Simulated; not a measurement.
# GeMn3, a composed functional: a self-consistent calculation at fixed positions

Program: an electronic-structure code (development build), plane waves with its own PAW datasets. The cell is disordered. It was generated, and needn't be a real material.

## Input

Lengths are in Å, energies in eV and positions fractional. Keys for the starting density, mixing and convergence are left out.

```yaml
crystal:
  lattice:
    - [4.141975, -0.153234, -0.208423]
    - [0.226079, 3.854369, 0.036261]
    - [0.573027, -1.042833, 3.599112]
  atoms:
    - { symbol: Ge, position: [0.018394, 0.43787, 0.273138] }
    - { symbol: Mn, position: [0.550146, 0.5228, 0.994803] }
    - { symbol: Mn, position: [0.434935, 0.102451, 0.433252] }
    - { symbol: Mn, position: [0.909719, 0.960711, 0.766442] }
kpoints:
  mp_grid: { grid: [5, 5, 5], shift: [0.5, 0.0, 0.5] }
magnetization:
  spin_polarized: false
scf:
  occupations: { method: fermi_dirac }
  lower_state_search: "off"
hamiltonian:
  pseudopotentials: { kind: paw }
  xc: { exchange: pbe, correlation: pbe }
basis:
  ecutwfc: 420
```

## Result

- Free energy: -15988.4267 eV per cell, -3997.1067 eV per atom (its zero depends on the PAW datasets)
- Energy extrapolated to zero smearing: -15988.2984 eV per cell
- Valence electrons: 59
- k-points at the start of the run: 63
- Spin: not polarised

Electrons near each atom are the smooth valence density's integral over a sphere (radii in Å: Ge 1.40, Mn 1.40). The spheres may overlap, only waves up to 11 Å⁻¹ are summed, and the values aren't ionic charges.

| Atom | Electrons |
|---|---|
| Ge 1 | 13.37 |
| Mn 2 | 14.76 |
| Mn 3 | 14.62 |
| Mn 4 | 14.63 |

Long-wave Fourier components of the smooth valence density, as the integral over the cell of the density times exp(-iG·r), in electrons:

| h k l | d, Å | Re | Im |
|---|---|---|---|
| 1 0 0 | 4.118 | -1.33 | 4.22 |
| 0 1 0 | 3.727 | -0.87 | -6.63 |
| 0 0 1 | 3.636 | 0.64 | -3.41 |
| 0 1 -1 | 3.027 | -6.86 | -7.31 |
| 1 0 1 | 2.909 | -9.95 | 10.4 |
| 1 1 0 | 2.838 | -2.91 | 2.65 |
| 1 -1 0 | 2.694 | 6.05 | -2.64 |
| 1 0 -1 | 2.573 | 6.11 | 4.60 |
| 1 -1 1 | 2.512 | 13.2 | 23.6 |
| 1 1 -1 | 2.372 | 25.0 | -22.4 |
| 0 1 1 | 2.317 | -20.0 | 19.2 |
| 1 1 1 | 2.123 | 8.82 | 11.7 |
| 2 0 0 | 2.059 | 21.9 | 6.33 |
| 1 -1 -1 | 1.930 | 13.2 | -10.3 |

This state isn't known to be the ground state. Spin polarisation was switched off, and a magnetic state may lie much lower.
